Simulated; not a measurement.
# Cs2BiFeO6, ωPBEh: a self-consistent calculation at fixed positions

Program: an electronic-structure code (development build), plane waves with its own PAW datasets. The cell is a known structure type with other elements put in, at an estimated volume. It was generated, and needn't be a real material.

## Input

Lengths are in Å, energies in eV and positions fractional. Keys for the starting density, mixing and convergence are left out.

```yaml
crystal:
  lattice:
    - [0.0, 4.246348, 4.246348]
    - [4.246348, 0.0, 4.246348]
    - [4.246348, 4.246348, 0.0]
  atoms:
    - { symbol: Cs, position: [0.25, 0.25, 0.25] }
    - { symbol: Cs, position: [0.75, 0.75, 0.75] }
    - { symbol: Bi, position: [0.0, 0.0, 0.0] }
    - { symbol: Fe, position: [0.5, 0.5, 0.5] }
    - { symbol: O, position: [0.758, 0.242, 0.242] }
    - { symbol: O, position: [0.242, 0.758, 0.242] }
    - { symbol: O, position: [0.242, 0.758, 0.758] }
    - { symbol: O, position: [0.758, 0.242, 0.758] }
    - { symbol: O, position: [0.242, 0.242, 0.758] }
    - { symbol: O, position: [0.758, 0.758, 0.242] }
kpoints:
  mp_grid: { grid: [2, 2, 2], shift: [0, 0, 0] }
magnetization:
  spin_polarized: false
scf:
  occupations: { method: cold, width: 0.0153 }
hamiltonian:
  pseudopotentials: { kind: paw }
  xc: wpbeh
total_charge: 1
basis:
  ecutwfc: 420
```

## Result

The hybrid ran on the mesh above. Its free energy and density were then corrected to a 4×4×4 mesh, by adding the change that a PBE run showed between the two meshes.

- Free energy: -31608.3898 eV per cell, -3160.8390 eV per atom (its zero depends on the PAW datasets)
- Valence electrons: 84
- k-points at the start of the run: 3
- Spin: not polarised

Electrons near each atom are the smooth valence density's integral over a sphere (radii in Å: Cs 1.40, Bi 1.40, Fe 1.40, O 0.95). The spheres may overlap, only waves up to 11 Å⁻¹ are summed, and the values aren't ionic charges.

| Atom | Electrons |
|---|---|
| Cs 1 | 6.63 |
| Cs 2 | 6.63 |
| Bi 3 | 13.17 |
| Fe 4 | 14.90 |
| O 5 | 5.53 |
| O 6 | 5.53 |
| O 7 | 5.53 |
| O 8 | 5.53 |
| O 9 | 5.53 |
| O 10 | 5.53 |

Long-wave Fourier components of the smooth valence density, as its integral over the cell times exp(-iG·r), in electrons:

| h k l | d, Å | Re | Im |
|---|---|---|---|
| 0 0 1 | 4.903 | -0.82 | 0.00 |
| 0 1 0 | 4.903 | -0.82 | 0.00 |
| 1 0 0 | 4.903 | -0.82 | 0.00 |
| 1 1 1 | 4.903 | -0.82 | 0.00 |
| 0 1 1 | 4.246 | 23.5 | 0.00 |
| 1 0 1 | 4.246 | 23.5 | 0.00 |
| 1 1 0 | 4.246 | 23.5 | 0.00 |
| 0 1 -1 | 3.003 | 15.9 | 0.00 |
| 1 0 -1 | 3.003 | 15.9 | 0.00 |
| 1 1 2 | 3.003 | 15.9 | 0.00 |
| 1 2 1 | 3.003 | 15.9 | 0.00 |
| 1 -1 0 | 3.003 | 15.9 | 0.00 |
| 2 1 1 | 3.003 | 15.9 | 0.00 |
| 0 1 2 | 2.561 | -4.04 | 0.00 |

This state isn't known to be the ground state.
